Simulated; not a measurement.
# SiFe2V, PBEsol: a self-consistent calculation at fixed positions

Program: an electronic-structure code (development build), plane waves with its own PAW datasets. The cell is strained, with displaced atoms. It was generated, and needn't be a real material.

## Input

Lengths are in Å, energies in eV and positions fractional. Keys for the starting density, mixing and convergence are left out.

```yaml
crystal:
  lattice:
    - [-0.009911, 2.797119, 2.939801]
    - [2.688655, 0.039906, 2.889984]
    - [2.684026, 2.742672, 0.044536]
  atoms:
    - { symbol: Si, position: [0.504, 0.507054, 0.478397] }
    - { symbol: Fe, position: [0.252035, 0.244857, 0.254502] }
    - { symbol: Fe, position: [0.735725, 0.755782, 0.747357] }
    - { symbol: V, position: [0.995842, 0.009259, 0.983922] }
kpoints:
  mp_grid: { grid: [6, 6, 6], shift: [0.5, 0.5, 0.5] }
magnetization:
  spin_polarized: false
scf:
  occupations: { method: fermi_dirac }
  lower_state_search: "off"
hamiltonian:
  pseudopotentials: { kind: paw }
  xc: pbesol
basis:
  ecutwfc: 420
```

## Result

- Free energy: -12406.7327 eV per cell, -3101.6832 eV per atom (its zero depends on the PAW datasets)
- Energy extrapolated to zero smearing: -12406.6628 eV per cell
- Valence electrons: 49
- k-points at the start of the run: 108
- Spin: not polarised

Electrons near each atom are the smooth valence density's integral over a sphere (radii in Å: Si 1.40, Fe 1.40, V 1.40). The spheres may overlap, only waves up to 11 Å⁻¹ are summed, and the values aren't ionic charges.

| Atom | Electrons |
|---|---|
| Si 1 | 4.13 |
| Fe 2 | 16.55 |
| Fe 3 | 16.55 |
| V 4 | 12.94 |

Long-wave Fourier components of the smooth valence density, as the integral over the cell of the density times exp(-iG·r), in electrons:

| h k l | d, Å | Re | Im |
|---|---|---|---|
| 1 0 0 | 3.246 | 6.24 | 0.22 |
| 1 1 1 | 3.230 | 8.41 | 0.55 |
| 0 1 0 | 3.172 | 8.25 | -0.45 |
| 0 0 1 | 3.164 | 6.86 | 0.70 |
| 1 1 0 | 2.891 | -13.4 | -1.17 |
| 1 0 1 | 2.749 | -13.2 | 0.40 |
| 0 1 1 | 2.691 | -13.1 | 0.58 |
| 2 1 1 | 2.026 | 22.6 | 1.71 |
| 1 0 -1 | 1.972 | 22.0 | 0.31 |
| 1 2 1 | 1.968 | 22.0 | 0.53 |
| 0 1 -1 | 1.960 | 21.7 | -0.80 |
| 1 -1 0 | 1.928 | 21.4 | 1.10 |
| 1 1 2 | 1.918 | 21.2 | 1.29 |
| 2 1 0 | 1.742 | 5.81 | 0.04 |

This state isn't known to be the ground state. Spin polarisation was switched off, and a magnetic state may lie much lower.
